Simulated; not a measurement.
# Be6Te6, PBE: a self-consistent calculation at fixed positions

Program: an electronic-structure code (development build), plane waves with its own PAW datasets. The cell is a slab in vacuum. It was generated, and needn't be a real material.

## Input

Lengths are in Å, energies in eV and positions fractional. Keys for the starting density, mixing and convergence are left out.

```yaml
crystal:
  lattice:
    - [3.952096, 0.0, 0.0]
    - [0.011987, -3.910414, 0.0]
    - [0.0, 0.0, 25.610015]
  atoms:
    - { symbol: Be, position: [0.394588, 0.616497, 0.079741] }
    - { symbol: Be, position: [0.93278, 0.116174, 0.188162] }
    - { symbol: Be, position: [0.457943, 0.582835, 0.296482] }
    - { symbol: Be, position: [0.019024, 0.079303, 0.403423] }
    - { symbol: Be, position: [0.517017, 0.564969, 0.511507] }
    - { symbol: Be, position: [0.057549, 0.060137, 0.615652] }
    - { symbol: Te, position: [0.366434, 0.097651, 0.027534] }
    - { symbol: Te, position: [0.912309, 0.637225, 0.139343] }
    - { symbol: Te, position: [0.439773, 0.127042, 0.241654] }
    - { symbol: Te, position: [0.008966, 0.584805, 0.349062] }
    - { symbol: Te, position: [0.511157, 0.113436, 0.456709] }
    - { symbol: Te, position: [0.026186, 0.590913, 0.567698] }
kpoints:
  mp_grid: { grid: [5, 5, 1], shift: [0.0, 0.0, 0.0] }
magnetization:
  spin_polarized: false
scf:
  occupations: { method: fermi_dirac }
  lower_state_search: "off"
hamiltonian:
  pseudopotentials: { kind: paw }
  xc: pbe
basis:
  ecutwfc: 420
```

## Result

- Free energy: -42436.3949 eV per cell, -3536.3662 eV per atom (its zero depends on the PAW datasets)
- Energy extrapolated to zero smearing: -42436.3136 eV per cell
- Valence electrons: 108
- k-points at the start of the run: 13
- Spin: not polarised

Electrons near each atom are the smooth valence density's integral over a sphere (radii in Å: Be 1.31, Te 1.40). The spheres may overlap, only waves up to 11 Å⁻¹ are summed, and the values aren't ionic charges.

| Atom | Electrons |
|---|---|
| Be 1 | 1.97 |
| Be 2 | 2.18 |
| Be 3 | 2.13 |
| Be 4 | 2.04 |
| Be 5 | 1.99 |
| Be 6 | 1.67 |
| Te 7 | 14.09 |
| Te 8 | 14.31 |
| Te 9 | 14.33 |
| Te 10 | 14.35 |
| Te 11 | 14.33 |
| Te 12 | 14.32 |

Long-wave Fourier components of the smooth valence density, as its integral over the cell times exp(-iG·r), in electrons:

| h k l | d, Å | Re | Im |
|---|---|---|---|
| 0 0 1 | 25.610 | -15.4 | -45.7 |
| 0 0 2 | 12.805 | 15.7 | -13.2 |
| 0 0 3 | 8.537 | -3.04 | -0.80 |
| 0 0 4 | 6.402 | 3.78 | -12.0 |
| 0 0 5 | 5.122 | 11.3 | 0.50 |
| 0 0 6 | 4.268 | -0.46 | -4.99 |
| 1 0 0 | 3.952 | 2.73 | -9.30 |
| 0 1 0 | 3.910 | -0.94 | -1.53 |
| 1 0 1 | 3.906 | -8.91 | -0.32 |
| 1 0 -1 | 3.906 | -7.58 | -6.72 |
| 0 1 1 | 3.866 | 8.01 | -4.41 |
| 0 1 -1 | 3.866 | 12.8 | -1.03 |
| 1 0 2 | 3.776 | -3.88 | -14.9 |
| 1 0 -2 | 3.776 | -6.03 | 3.96 |

This state isn't known to be the ground state.
